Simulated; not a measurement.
# Ba2Br2F2, a composed functional: a self-consistent calculation at fixed positions

Program: an electronic-structure code (development build), plane waves with its own PAW datasets. The cell is strained, with displaced atoms. It was generated, and needn't be a real material.

## Input

Lengths are in Å, energies in eV and positions fractional. Keys for the starting density, mixing and convergence are left out.

```yaml
crystal:
  lattice:
    - [4.586011, 0.009758, -0.003384]
    - [0.009758, 4.561171, 0.000233]
    - [-0.005585, 0.000384, 7.53848]
  atoms:
    - { symbol: Ba, position: [0.221968, 0.310807, 0.172741] }
    - { symbol: Ba, position: [0.827578, 0.718997, 0.795722] }
    - { symbol: Br, position: [0.275755, 0.274692, 0.633238] }
    - { symbol: Br, position: [0.701776, 0.751654, 0.35507] }
    - { symbol: F, position: [0.832547, 0.337743, 0.012248] }
    - { symbol: F, position: [0.280329, 0.713108, 0.962311] }
kpoints:
  mp_grid: { grid: [4, 4, 3], shift: [0.5, 0.5, 0.0] }
magnetization:
  spin_polarized: false
scf:
  occupations: { method: fermi_dirac, width: 0.0393 }
  lower_state_search: "off"
hamiltonian:
  pseudopotentials: { kind: paw }
  xc: { exchange: r2scan, correlation: pbe }
basis:
  ecutwfc: 500
```

## Result

- Free energy: -19145.8696 eV per cell, -3190.9783 eV per atom (its zero depends on the PAW datasets)
- Energy extrapolated to zero smearing: -19145.8696 eV per cell
- Valence electrons: 48
- k-points at the start of the run: 24
- Spin: not polarised

Electrons near each atom are the smooth valence density's integral over a sphere (radii in Å: Ba 1.40, Br 1.40, F 0.96). The spheres may overlap, only waves up to 11 Å⁻¹ are summed, and the values aren't ionic charges.

| Atom | Electrons |
|---|---|
| Ba 1 | 7.46 |
| Ba 2 | 7.38 |
| Br 3 | 6.17 |
| Br 4 | 6.16 |
| F 5 | 6.82 |
| F 6 | 6.77 |

Long-wave Fourier components of the smooth valence density, as its integral over the cell times exp(-iG·r), in electrons:

| h k l | d, Å | Re | Im |
|---|---|---|---|
| 0 0 1 | 7.538 | 11.5 | 1.37 |
| 1 0 0 | 4.586 | 3.51 | -1.54 |
| 0 1 0 | 4.561 | -8.96 | 1.17 |
| 1 0 -1 | 3.921 | 4.69 | -2.83 |
| 1 0 1 | 3.915 | 3.81 | 0.18 |
| 0 1 1 | 3.903 | -9.61 | 0.17 |
| 0 1 -1 | 3.902 | -1.19 | -0.07 |
| 0 0 2 | 3.769 | 3.22 | 0.40 |
| 1 1 0 | 3.241 | -5.44 | -2.83 |
| 1 -1 0 | 3.227 | 1.81 | 2.80 |
| 1 1 -1 | 2.978 | 11.1 | -5.20 |
| 1 1 1 | 2.976 | 7.00 | -3.07 |
| 1 -1 -1 | 2.968 | -15.6 | 2.55 |
| 1 -1 1 | 2.966 | -8.18 | 0.92 |

This state isn't known to be the ground state.
